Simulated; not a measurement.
# Pa4, PBE0: a self-consistent calculation at fixed positions

Program: an electronic-structure code (development build), plane waves with its own PAW datasets. The cell is a known structure type with other elements put in, then strained and with its atoms displaced. It was generated, and needn't be a real material.

## Input

Lengths are in Å, energies in eV and positions fractional. Keys for the starting density, mixing and convergence are left out.

```yaml
crystal:
  lattice:
    - [1.694387, 2.991315, -0.027694]
    - [-1.695985, 2.992237, -0.049693]
    - [0.07124, -0.144688, 11.25645]
  atoms:
    - { symbol: Pa, position: [0.986082, 0.955132, 0.992761] }
    - { symbol: Pa, position: [0.034928, 0.071398, 0.497271] }
    - { symbol: Pa, position: [0.325876, 0.343828, 0.743833] }
    - { symbol: Pa, position: [0.675966, 0.690668, 0.251112] }
kpoints:
  mp_grid: { grid: [4, 4, 1], shift: [0, 0, 0] }
magnetization:
  spin_polarized: false
scf:
  occupations: { method: fermi_dirac, width: 0.0138 }
hamiltonian:
  pseudopotentials: { kind: paw }
  xc: pbe0
basis:
  ecutwfc: 420
```

## Result

The hybrid ran on the mesh above. Its free energy and density were then corrected to a 6×6×2 mesh, by adding the change that a PBE run showed between the two meshes.

- Free energy: -54578.8651 eV per cell, -13644.7163 eV per atom (its zero depends on the PAW datasets)
- Valence electrons: 52
- k-points at the start of the run: 10
- Spin: not polarised

Electrons near each atom are the smooth valence density's integral over a sphere (radii in Å: Pa 1.40). The spheres may overlap, only waves up to 11 Å⁻¹ are summed, and the values aren't ionic charges.

| Atom | Electrons |
|---|---|
| Pa 1 | 9.67 |
| Pa 2 | 9.71 |
| Pa 3 | 9.69 |
| Pa 4 | 9.67 |

Long-wave Fourier components of the smooth valence density, as its integral over the cell times exp(-iG·r), in electrons:

| h k l | d, Å | Re | Im |
|---|---|---|---|
| 0 0 1 | 11.253 | -0.56 | 0.33 |
| 0 0 2 | 5.627 | -0.03 | 0.58 |
| 0 0 3 | 3.751 | 0.84 | 0.60 |
| 1 1 0 | 2.991 | 2.57 | -0.58 |
| 0 1 0 | 2.950 | 4.18 | -0.26 |
| 1 0 0 | 2.949 | 4.70 | -0.57 |
| 1 1 -1 | 2.909 | 7.76 | 3.17 |
| 1 1 1 | 2.872 | -6.13 | 4.86 |
| 0 1 -1 | 2.870 | -6.90 | 3.74 |
| 1 0 -1 | 2.854 | -7.08 | 1.28 |
| 1 0 1 | 2.852 | 7.38 | 1.44 |
| 0 1 1 | 2.837 | 7.37 | 2.34 |
| 0 0 4 | 2.813 | 15.7 | 1.48 |
| 1 1 -2 | 2.670 | 9.80 | -1.87 |

This state isn't known to be the ground state.
